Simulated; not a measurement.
# H4Ca7N4, PBE: a self-consistent calculation at fixed positions

Program: an electronic-structure code (development build), plane waves with its own PAW datasets. The cell is a crystal's, with a point defect. It was generated, and needn't be a real material.

## Input

Lengths are in Å, energies in eV and positions fractional. Keys for the starting density, mixing and convergence are left out.

```yaml
crystal:
  lattice:
    - [-0.022659, 4.944645, 4.914333]
    - [4.961596, -0.036677, 4.928351]
    - [4.947626, 4.944693, -0.022707]
  atoms:
    - { symbol: H, position: [0.022904, 0.009654, 0.998604] }
    - { symbol: H, position: [0.485292, 0.999378, 0.015684] }
    - { symbol: H, position: [0.020157, 0.992594, 0.482146] }
    - { symbol: H, position: [0.996675, 0.467691, 0.039006] }
    - { symbol: Ca, position: [0.278168, 0.224849, 0.239038] }
    - { symbol: Ca, position: [0.230793, 0.728846, 0.773379] }
    - { symbol: Ca, position: [0.749811, 0.239466, 0.745959] }
    - { symbol: Ca, position: [0.776251, 0.247044, 0.232316] }
    - { symbol: Ca, position: [0.730293, 0.755361, 0.740102] }
    - { symbol: Ca, position: [0.268908, 0.732228, 0.225146] }
    - { symbol: Ca, position: [0.781471, 0.753314, 0.22671] }
    - { symbol: "N", position: [0.488638, 0.510227, 0.484573] }
    - { symbol: "N", position: [0.980108, 0.507481, 0.514518] }
    - { symbol: "N", position: [0.5036, 0.501773, 0.010435] }
    - { symbol: "N", position: [0.501982, 0.029038, 0.465732] }
kpoints:
  mp_grid: { grid: [3, 3, 3], shift: [0.0, 0.5, 0.5] }
magnetization:
  spin_polarized: true
scf:
  occupations: { method: fermi_dirac }
hamiltonian:
  pseudopotentials: { kind: paw }
  xc: pbe
basis:
  ecutwfc: 420
```

## Result

- Free energy: -14322.5477 eV per cell, -954.8365 eV per atom (its zero depends on the PAW datasets)
- Energy extrapolated to zero smearing: -14322.4940 eV per cell
- Valence electrons: 94
- k-points at the start of the run: 14
- Spin: collinear
- Total spin moment of the cell: about 2.0 μB

Electrons near each atom are the smooth valence density's integral over a sphere (radii in Å: H 0.66, Ca 1.40, N 1.02). The spheres may overlap, only waves up to 11 Å⁻¹ are summed, and the values aren't ionic charges. The spin moments are the program's own, from other spheres that don't overlap.

| Atom | Electrons | Spin moment, μB |
|---|---|---|
| H 1 | 0.64 | 0.00 |
| H 2 | 0.65 | 0.00 |
| H 3 | 0.65 | 0.00 |
| H 4 | 0.66 | 0.00 |
| Ca 5 | 8.64 | 0.00 |
| Ca 6 | 8.49 | 0.00 |
| Ca 7 | 8.50 | -0.01 |
| Ca 8 | 8.58 | 0.00 |
| Ca 9 | 8.61 | 0.00 |
| Ca 10 | 8.70 | 0.00 |
| Ca 11 | 8.56 | 0.03 |
| N 12 | 4.53 | 0.60 |
| N 13 | 4.57 | 0.52 |
| N 14 | 4.73 | 0.09 |
| N 15 | 4.59 | 0.46 |

Long-wave Fourier components of the smooth valence density, as the integral over the cell of the density times exp(-iG·r), in electrons:

| h k l | d, Å | Re | Im |
|---|---|---|---|
| 0 1 0 | 5.745 | -7.39 | 7.59 |
| 0 0 1 | 5.724 | -3.12 | -9.85 |
| 1 0 0 | 5.723 | -7.32 | 8.07 |
| 1 1 1 | 5.689 | 8.50 | 6.96 |
| 0 1 1 | 4.966 | -7.82 | 0.28 |
| 1 0 1 | 4.963 | -7.73 | -0.51 |
| 1 1 0 | 4.933 | 7.57 | 2.16 |
| 1 -1 0 | 3.523 | -6.62 | -0.09 |
| 0 1 -1 | 3.512 | 6.16 | 2.78 |
| 1 0 -1 | 3.503 | 6.51 | -2.68 |
| 1 1 2 | 3.497 | -5.92 | -0.39 |
| 1 2 1 | 3.496 | 6.16 | 3.96 |
| 2 1 1 | 3.486 | 5.95 | 3.45 |
| 1 -1 1 | 3.003 | 2.23 | -4.49 |

This state isn't known to be the ground state.
